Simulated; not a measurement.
# Pd, r2SCAN: a self-consistent calculation at fixed positions

Program: an electronic-structure code (development build), plane waves with its own PAW datasets. The cell is a known structure type with other elements put in, at an estimated volume. It was generated, and needn't be a real material.

## Input

Lengths are in Å, energies in eV and positions fractional. Keys for the starting density, mixing and convergence are left out.

```yaml
crystal:
  lattice:
    - [0.0, 1.937657, 1.937657]
    - [1.937657, 0.0, 1.937657]
    - [1.937657, 1.937657, 0.0]
  atoms:
    - { symbol: Pd, position: [0.0, 0.0, 0.0] }
kpoints:
  mp_grid: { grid: [8, 8, 8], shift: [0.0, 0.0, 0.0] }
magnetization:
  spin_polarized: false
scf:
  occupations: { method: fermi_dirac, width: 0.069 }
  lower_state_search: "off"
hamiltonian:
  pseudopotentials: { kind: paw }
  xc: r2scan
basis:
  ecutwfc: 500
```

## Result

- Free energy: -6985.7283 eV per cell, -6985.7283 eV per atom (its zero depends on the PAW datasets)
- Energy extrapolated to zero smearing: -6985.7146 eV per cell
- Valence electrons: 18
- k-points at the start of the run: 29
- Spin: not polarised

Electrons near each atom are the smooth valence density's integral over a sphere (radii in Å: Pd 1.40). The spheres may overlap, only waves up to 11 Å⁻¹ are summed, and the values aren't ionic charges.

| Atom | Electrons |
|---|---|
| Pd 1 | 17.40 |

Long-wave Fourier components of the smooth valence density, as its integral over the cell times exp(-iG·r), in electrons:

| h k l | d, Å | Re | Im |
|---|---|---|---|
| 0 0 1 | 2.237 | 8.65 | 0.00 |
| 0 1 0 | 2.237 | 8.65 | 0.00 |
| 1 0 0 | 2.237 | 8.65 | 0.00 |
| 1 1 1 | 2.237 | 8.65 | 0.00 |
| 0 1 1 | 1.938 | 7.06 | 0.00 |
| 1 0 1 | 1.938 | 7.06 | 0.00 |
| 1 1 0 | 1.938 | 7.06 | 0.00 |
| 1 1 2 | 1.370 | 3.29 | 0.00 |
| 1 2 1 | 1.370 | 3.29 | 0.00 |
| 1 -1 0 | 1.370 | 3.29 | 0.00 |
| 2 1 1 | 1.370 | 3.29 | 0.00 |
| 0 1 -1 | 1.370 | 3.29 | 0.00 |
| 1 0 -1 | 1.370 | 3.29 | 0.00 |
| 0 1 2 | 1.169 | 1.81 | 0.00 |

This state isn't known to be the ground state.
